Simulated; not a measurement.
# Te2LiPK2, PBE0: a self-consistent calculation at fixed positions

Program: an electronic-structure code (development build), plane waves with its own PAW datasets. The cell is a crystal's, with a point defect. It was generated, and needn't be a real material.

## Input

Lengths are in Å, energies in eV and positions fractional. Keys for the starting density, mixing and convergence are left out.

```yaml
crystal:
  lattice:
    - [4.978881, 0.000285, 0.000309]
    - [0.000285, 4.976089, 0.001718]
    - [0.000493, 0.002739, 7.937144]
  atoms:
    - { symbol: Te, position: [0.230165, 0.238897, 0.178309] }
    - { symbol: Te, position: [0.77578, 0.725339, 0.816823] }
    - { symbol: Li, position: [0.850229, 0.263547, 0.025297] }
    - { symbol: P, position: [0.194112, 0.797031, 0.014125] }
    - { symbol: K, position: [0.230272, 0.295293, 0.660829] }
    - { symbol: K, position: [0.763697, 0.751524, 0.332636] }
kpoints:
  mp_grid: { grid: [2, 2, 1], shift: [0, 0, 0] }
magnetization:
  spin_polarized: false
scf:
  occupations: { method: methfessel_paxton, width: 0.0448 }
hamiltonian:
  pseudopotentials: { kind: paw }
  xc: pbe0
total_charge: 1
basis:
  ecutwfc: 420
```

## Result

The hybrid ran on the mesh above. Its free energy and density were then corrected to a 4×4×3 mesh, by adding the change that a PBE run showed between the two meshes.

- Free energy: -18013.9072 eV per cell, -3002.3179 eV per atom (its zero depends on the PAW datasets)
- Valence electrons: 57
- k-points at the start of the run: 4
- Spin: not polarised

Electrons near each atom are the smooth valence density's integral over a sphere (radii in Å: Te 1.40, Li 1.40, P 1.39, K 1.40). The spheres may overlap, only waves up to 11 Å⁻¹ are summed, and the values aren't ionic charges.

| Atom | Electrons |
|---|---|
| Te 1 | 14.13 |
| Te 2 | 14.03 |
| Li 3 | 2.87 |
| P 4 | 4.14 |
| K 5 | 7.79 |
| K 6 | 7.79 |

Long-wave Fourier components of the smooth valence density, as its integral over the cell times exp(-iG·r), in electrons:

| h k l | d, Å | Re | Im |
|---|---|---|---|
| 0 0 1 | 7.937 | 11.2 | -0.74 |
| 1 0 0 | 4.979 | 7.80 | -1.37 |
| 0 1 0 | 4.976 | -2.15 | 1.06 |
| 1 0 1 | 4.218 | -7.60 | -0.88 |
| 1 0 -1 | 4.218 | 13.4 | -1.44 |
| 0 1 1 | 4.217 | -9.76 | -3.68 |
| 0 1 -1 | 4.215 | 12.0 | 4.42 |
| 0 0 2 | 3.969 | -16.2 | -1.80 |
| 1 1 0 | 3.520 | -28.8 | -1.73 |
| 1 -1 0 | 3.519 | 28.1 | -1.25 |
| 1 1 1 | 3.218 | -1.74 | -3.30 |
| 1 -1 -1 | 3.218 | -1.56 | -1.61 |
| 1 1 -1 | 3.217 | 2.87 | -2.23 |
| 1 -1 1 | 3.217 | 0.96 | -2.52 |

This state isn't known to be the ground state.
